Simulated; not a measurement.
# KLaO2, PBE: a self-consistent calculation at fixed positions

Program: an electronic-structure code (development build), plane waves with its own PAW datasets. The cell matches entry 1534369 of the Crystallography Open Database, at 0.990 times its volume per atom.

## Input

Lengths are in Å, energies in eV and positions fractional. Keys for the starting density, mixing and convergence are left out.

```yaml
crystal:
  lattice:
    - [3.687929, 0.0, 0.0]
    - [-1.843965, 3.193846, 0.0]
    - [-1.843965, 1.064615, 6.216323]
  atoms:
    - { symbol: K, position: [0.0, 0.0, 0.0] }
    - { symbol: La, position: [0.5, 0.5, 0.5] }
    - { symbol: O, position: [0.24, 0.76, 0.72] }
    - { symbol: O, position: [0.76, 0.24, 0.28] }
kpoints:
  mp_grid: { grid: [6, 6, 3], shift: [0.0, 0.0, 0.0] }
magnetization:
  spin_polarized: false
scf:
  occupations: { method: fermi_dirac }
  lower_state_search: "off"
hamiltonian:
  pseudopotentials: { kind: paw }
  xc: pbe
basis:
  ecutwfc: 420
```

## Result

- Free energy: -8928.0852 eV per cell, -2232.0213 eV per atom (its zero depends on the PAW datasets)
- Energy extrapolated to zero smearing: -8928.0852 eV per cell
- Valence electrons: 32
- k-points at the start of the run: 34
- Spin: not polarised

Electrons near each atom are the smooth valence density's integral over a sphere (radii in Å: K 1.40, La 1.40, O 0.95). The spheres may overlap, only waves up to 11 Å⁻¹ are summed, and the values aren't ionic charges.

| Atom | Electrons |
|---|---|
| K 1 | 7.92 |
| La 2 | 8.24 |
| O 3 | 5.61 |
| O 4 | 5.61 |

Long-wave Fourier components of the smooth valence density, as its integral over the cell times exp(-iG·r), in electrons:

| h k l | d, Å | Re | Im |
|---|---|---|---|
| 0 0 1 | 6.216 | -2.90 | 0.00 |
| 1 0 0 | 3.148 | 1.54 | 0.00 |
| 1 -1 -1 | 3.148 | 1.54 | 0.00 |
| 0 1 0 | 3.148 | 1.54 | 0.00 |
| 0 0 2 | 3.108 | 0.83 | 0.00 |
| 1 0 -1 | 3.022 | 0.06 | 0.00 |
| 0 1 1 | 3.022 | 0.06 | 0.00 |
| 1 -1 0 | 3.022 | 0.06 | 0.00 |
| 1 -1 -2 | 2.635 | 15.7 | 0.00 |
| 0 1 -1 | 2.635 | 15.7 | 0.00 |
| 1 0 1 | 2.635 | 15.7 | 0.00 |
| 0 1 2 | 2.426 | 3.74 | 0.00 |
| 1 0 -2 | 2.426 | 3.74 | 0.00 |
| 1 -1 1 | 2.426 | 3.74 | 0.00 |

This state isn't known to be the ground state.
